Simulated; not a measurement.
# NaSn2As2, PBEsol: a self-consistent calculation at fixed positions

Program: an electronic-structure code (development build), plane waves with its own PAW datasets. The cell is strained, with displaced atoms. It was generated, and needn't be a real material.

## Input

Lengths are in Å, energies in eV and positions fractional. Keys for the starting density, mixing and convergence are left out.

```yaml
crystal:
  lattice:
    - [4.013331, 0.168942, -0.088005]
    - [-1.860357, 3.471907, 0.042552]
    - [-2.159866, 1.097139, 8.985126]
  atoms:
    - { symbol: Na, position: [0.960267, 0.965169, 0.969186] }
    - { symbol: Sn, position: [0.254901, 0.803199, 0.600577] }
    - { symbol: Sn, position: [0.841628, 0.273268, 0.376571] }
    - { symbol: As, position: [0.368447, 0.668724, 0.22199] }
    - { symbol: As, position: [0.623473, 0.388931, 0.773828] }
kpoints:
  mp_grid: { grid: [5, 5, 2], shift: [0.5, 0.5, 0.5] }
magnetization:
  spin_polarized: false
scf:
  occupations: { method: gaussian, width: 0.0945 }
  lower_state_search: "off"
hamiltonian:
  pseudopotentials: { kind: paw }
  xc: pbesol
basis:
  ecutwfc: 420
```

## Result

- Free energy: -23002.1246 eV per cell, -4600.4249 eV per atom (its zero depends on the PAW datasets)
- Energy extrapolated to zero smearing: -23002.1204 eV per cell
- Valence electrons: 67
- k-points at the start of the run: 25
- Spin: not polarised

Electrons near each atom are the smooth valence density's integral over a sphere (radii in Å: Na 1.40, Sn 1.40, As 1.40). The spheres may overlap, only waves up to 11 Å⁻¹ are summed, and the values aren't ionic charges.

| Atom | Electrons |
|---|---|
| Na 1 | 8.31 |
| Sn 2 | 12.21 |
| Sn 3 | 12.27 |
| As 4 | 14.00 |
| As 5 | 14.00 |

Long-wave Fourier components of the smooth valence density, as the integral over the cell of the density times exp(-iG·r), in electrons:

| h k l | d, Å | Re | Im |
|---|---|---|---|
| 0 0 1 | 8.935 | -6.73 | 0.30 |
| 0 0 2 | 4.468 | -12.9 | 2.76 |
| 1 0 0 | 3.564 | -3.91 | -0.14 |
| 1 0 -1 | 3.525 | 6.05 | 6.09 |
| 0 1 0 | 3.515 | -5.37 | 3.66 |
| 0 1 1 | 3.431 | 7.81 | 2.58 |
| 1 -1 -1 | 3.356 | -5.84 | -6.42 |
| 1 -1 0 | 3.236 | -11.5 | 0.72 |
| 0 1 -1 | 3.132 | -1.64 | 0.68 |
| 1 0 1 | 3.131 | -4.11 | 0.64 |
| 1 -1 -2 | 3.056 | 5.21 | -3.79 |
| 1 0 -2 | 3.053 | 39.5 | -8.01 |
| 0 0 3 | 2.978 | 4.20 | 5.00 |
| 0 1 2 | 2.961 | 38.1 | -0.39 |

This state isn't known to be the ground state.
